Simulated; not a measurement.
# Bi4Cl4S4, PBE: a self-consistent calculation at fixed positions

Program: an electronic-structure code (development build), plane waves with its own PAW datasets. The cell is strained, with displaced atoms. It was generated, and needn't be a real material.

## Input

Lengths are in Å, energies in eV and positions fractional. Keys for the starting density, mixing and convergence are left out.

```yaml
crystal:
  lattice:
    - [7.825461, -0.156155, -0.23781]
    - [-0.200162, 9.912929, -0.108704]
    - [-0.123538, -0.044054, 3.794248]
  atoms:
    - { symbol: Bi, position: [0.150558, 0.137357, 0.269165] }
    - { symbol: Bi, position: [0.856111, 0.872386, 0.799131] }
    - { symbol: Bi, position: [0.640773, 0.369397, 0.223854] }
    - { symbol: Bi, position: [0.353544, 0.633766, 0.746108] }
    - { symbol: Cl, position: [0.489751, 0.785747, 0.218278] }
    - { symbol: Cl, position: [0.526739, 0.226146, 0.791134] }
    - { symbol: Cl, position: [0.989776, 0.70592, 0.231609] }
    - { symbol: Cl, position: [0.998065, 0.278248, 0.727961] }
    - { symbol: S, position: [0.778619, 0.05003, 0.233542] }
    - { symbol: S, position: [0.219477, 0.946995, 0.773518] }
    - { symbol: S, position: [0.264044, 0.45699, 0.248122] }
    - { symbol: S, position: [0.707852, 0.536451, 0.767796] }
kpoints:
  mp_grid: { grid: [3, 2, 5], shift: [0.0, 0.5, 0.0] }
magnetization:
  spin_polarized: false
scf:
  occupations: { method: fermi_dirac }
  lower_state_search: "off"
hamiltonian:
  pseudopotentials: { kind: paw }
  xc: pbe
basis:
  ecutwfc: 420
```

## Result

- Free energy: -57515.7132 eV per cell, -4792.9761 eV per atom (its zero depends on the PAW datasets)
- Energy extrapolated to zero smearing: -57515.7125 eV per cell
- Valence electrons: 112
- k-points at the start of the run: 15
- Spin: not polarised

Electrons near each atom are the smooth valence density's integral over a sphere (radii in Å: Bi 1.40, Cl 1.28, S 1.32). The spheres may overlap, only waves up to 11 Å⁻¹ are summed, and the values aren't ionic charges.

| Atom | Electrons |
|---|---|
| Bi 1 | 12.63 |
| Bi 2 | 12.68 |
| Bi 3 | 12.89 |
| Bi 4 | 12.69 |
| Cl 5 | 6.29 |
| Cl 6 | 6.40 |
| Cl 7 | 6.24 |
| Cl 8 | 6.25 |
| S 9 | 5.27 |
| S 10 | 5.21 |
| S 11 | 5.26 |
| S 12 | 5.35 |

Long-wave Fourier components of the smooth valence density, as its integral over the cell times exp(-iG·r), in electrons:

| h k l | d, Å | Re | Im |
|---|---|---|---|
| 0 1 0 | 9.905 | -0.82 | -0.72 |
| 1 0 0 | 7.809 | -0.23 | 0.37 |
| 1 -1 0 | 6.259 | 17.6 | 0.49 |
| 1 1 0 | 6.013 | 20.3 | 0.26 |
| 0 2 0 | 4.952 | -8.92 | 0.45 |
| 1 -2 0 | 4.262 | 23.7 | 1.86 |
| 1 2 0 | 4.106 | -22.9 | -0.52 |
| 2 0 0 | 3.904 | -5.46 | -1.49 |
| 0 0 1 | 3.788 | 6.39 | -0.40 |
| 2 -1 0 | 3.684 | 27.1 | 1.24 |
| 2 1 0 | 3.582 | -28.2 | 1.98 |
| 0 1 -1 | 3.567 | 14.8 | 2.26 |
| 0 1 1 | 3.510 | -12.5 | 2.70 |
| 1 0 -1 | 3.497 | -0.96 | 4.81 |

This state isn't known to be the ground state.
